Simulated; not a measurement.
# RuCs, a composed functional: a self-consistent calculation at fixed positions

Program: an electronic-structure code (development build), plane waves with its own PAW datasets. The cell is a known structure type with other elements put in, then strained and with its atoms displaced. It was generated, and needn't be a real material.

## Input

Lengths are in Å, energies in eV and positions fractional. Keys for the starting density, mixing and convergence are left out.

```yaml
crystal:
  lattice:
    - [4.500263, 0.006241, 0.022027]
    - [0.006241, 4.500369, -0.122602]
    - [0.022027, -0.122602, 4.626559]
  atoms:
    - { symbol: Ru, position: [0.503379, 0.443061, 0.472099] }
    - { symbol: Cs, position: [0.061218, 0.938157, 0.922849] }
kpoints:
  mp_grid: { grid: [2, 2, 2], shift: [0, 0, 0] }
magnetization:
  spin_polarized: false
scf:
  occupations: { method: fermi_dirac }
hamiltonian:
  pseudopotentials: { kind: paw }
  xc:
    exchange: pbe
    correlation: pbe
    exx: { coeff: 0.462, omega: 0.261 }
basis:
  ecutwfc: 420
```

## Result

The hybrid ran on the mesh above. Its free energy and density were then corrected to a 4×4×4 mesh, by adding the change that a PBE run showed between the two meshes.

- Free energy: -11556.6782 eV per cell, -5778.3391 eV per atom (its zero depends on the PAW datasets)
- Valence electrons: 25
- k-points at the start of the run: 8
- Spin: not polarised

Electrons near each atom are the smooth valence density's integral over a sphere (radii in Å: Ru 1.40, Cs 1.40). The spheres may overlap, only waves up to 11 Å⁻¹ are summed, and the values aren't ionic charges.

| Atom | Electrons |
|---|---|
| Ru 1 | 14.59 |
| Cs 2 | 6.68 |

Long-wave Fourier components of the smooth valence density, as its integral over the cell times exp(-iG·r), in electrons:

| h k l | d, Å | Re | Im |
|---|---|---|---|
| 0 0 1 | 4.621 | -7.82 | 0.28 |
| 1 0 0 | 4.500 | -7.78 | -1.71 |
| 0 1 0 | 4.495 | -6.95 | -2.43 |
| 0 1 -1 | 3.313 | 13.8 | 1.56 |
| 1 0 1 | 3.240 | 13.6 | 1.93 |
| 1 0 -1 | 3.208 | 12.2 | -4.57 |
| 1 1 0 | 3.186 | 12.9 | 3.37 |
| 1 -1 0 | 3.175 | 11.8 | -6.06 |
| 0 1 1 | 3.139 | 10.7 | 7.57 |
| 1 -1 1 | 2.674 | -6.24 | 1.09 |
| 1 1 -1 | 2.662 | -6.45 | -2.43 |
| 1 1 1 | 2.585 | -5.41 | -3.09 |
| 1 -1 -1 | 2.564 | -6.37 | 2.39 |
| 0 0 2 | 2.311 | 7.63 | 3.64 |

A later search on this cell and these settings reached a state 101 meV per atom lower, so the state above isn't the ground state.
